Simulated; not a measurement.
# Rh2B2Rb, a composed functional: a self-consistent calculation at fixed positions

Program: an electronic-structure code (development build), plane waves with its own PAW datasets. The cell is a known structure type with other elements put in, at an estimated volume. It was generated, and needn't be a real material.

## Input

Lengths are in Å, energies in eV and positions fractional. Keys for the starting density, mixing and convergence are left out.

```yaml
crystal:
  lattice:
    - [0.0, 4.023711, 0.0]
    - [4.023711, 0.0, 0.0]
    - [2.011856, 2.011856, -5.83208]
  atoms:
    - { symbol: Rh, position: [0.75, 0.25, 0.5] }
    - { symbol: Rh, position: [0.25, 0.75, 0.5] }
    - { symbol: B, position: [0.375, 0.375, 0.25] }
    - { symbol: B, position: [0.625, 0.625, 0.75] }
    - { symbol: Rb, position: [0.0, 0.0, 0.0] }
kpoints:
  mp_grid: { grid: [5, 5, 3], shift: [0.5, 0.5, 0.5] }
magnetization:
  spin_polarized: false
scf:
  occupations: { method: fermi_dirac }
  lower_state_search: "off"
hamiltonian:
  pseudopotentials: { kind: paw }
  xc:
    exchange: { pbe: { weight: 1.0, kappa: 1.102, mu: 0.2433 } }
    correlation: pbe
basis:
  ecutwfc: 420
```

## Result

- Free energy: -16446.6252 eV per cell, -3289.3250 eV per atom (its zero depends on the PAW datasets)
- Energy extrapolated to zero smearing: -16446.5670 eV per cell
- Valence electrons: 49
- k-points at the start of the run: 24
- Spin: not polarised

Electrons near each atom are the smooth valence density's integral over a sphere (radii in Å: Rh 1.40, B 1.15, Rb 1.40). The spheres may overlap, only waves up to 11 Å⁻¹ are summed, and the values aren't ionic charges.

| Atom | Electrons |
|---|---|
| Rh 1 | 16.02 |
| Rh 2 | 16.02 |
| B 3 | 2.25 |
| B 4 | 2.25 |
| Rb 5 | 7.53 |

Long-wave Fourier components of the smooth valence density, as its integral over the cell times exp(-iG·r), in electrons:

| h k l | d, Å | Re | Im |
|---|---|---|---|
| 0 0 1 | 5.832 | -22.7 | 0.00 |
| 0 1 0 | 3.804 | 2.87 | 0.00 |
| 0 1 1 | 3.804 | 2.87 | 0.00 |
| 1 0 0 | 3.804 | 2.87 | 0.00 |
| 1 0 1 | 3.804 | 2.87 | 0.00 |
| 0 0 2 | 2.916 | 22.4 | 0.00 |
| 1 1 1 | 2.845 | -14.2 | 0.00 |
| 1 -1 0 | 2.845 | -14.2 | 0.00 |
| 0 1 2 | 2.796 | 5.34 | 0.00 |
| 0 1 -1 | 2.796 | 5.34 | 0.00 |
| 1 0 2 | 2.796 | 5.34 | 0.00 |
| 1 0 -1 | 2.796 | 5.34 | 0.00 |
| 1 1 0 | 2.557 | 21.6 | 0.00 |
| 1 1 2 | 2.557 | 21.6 | 0.00 |

This state isn't known to be the ground state.
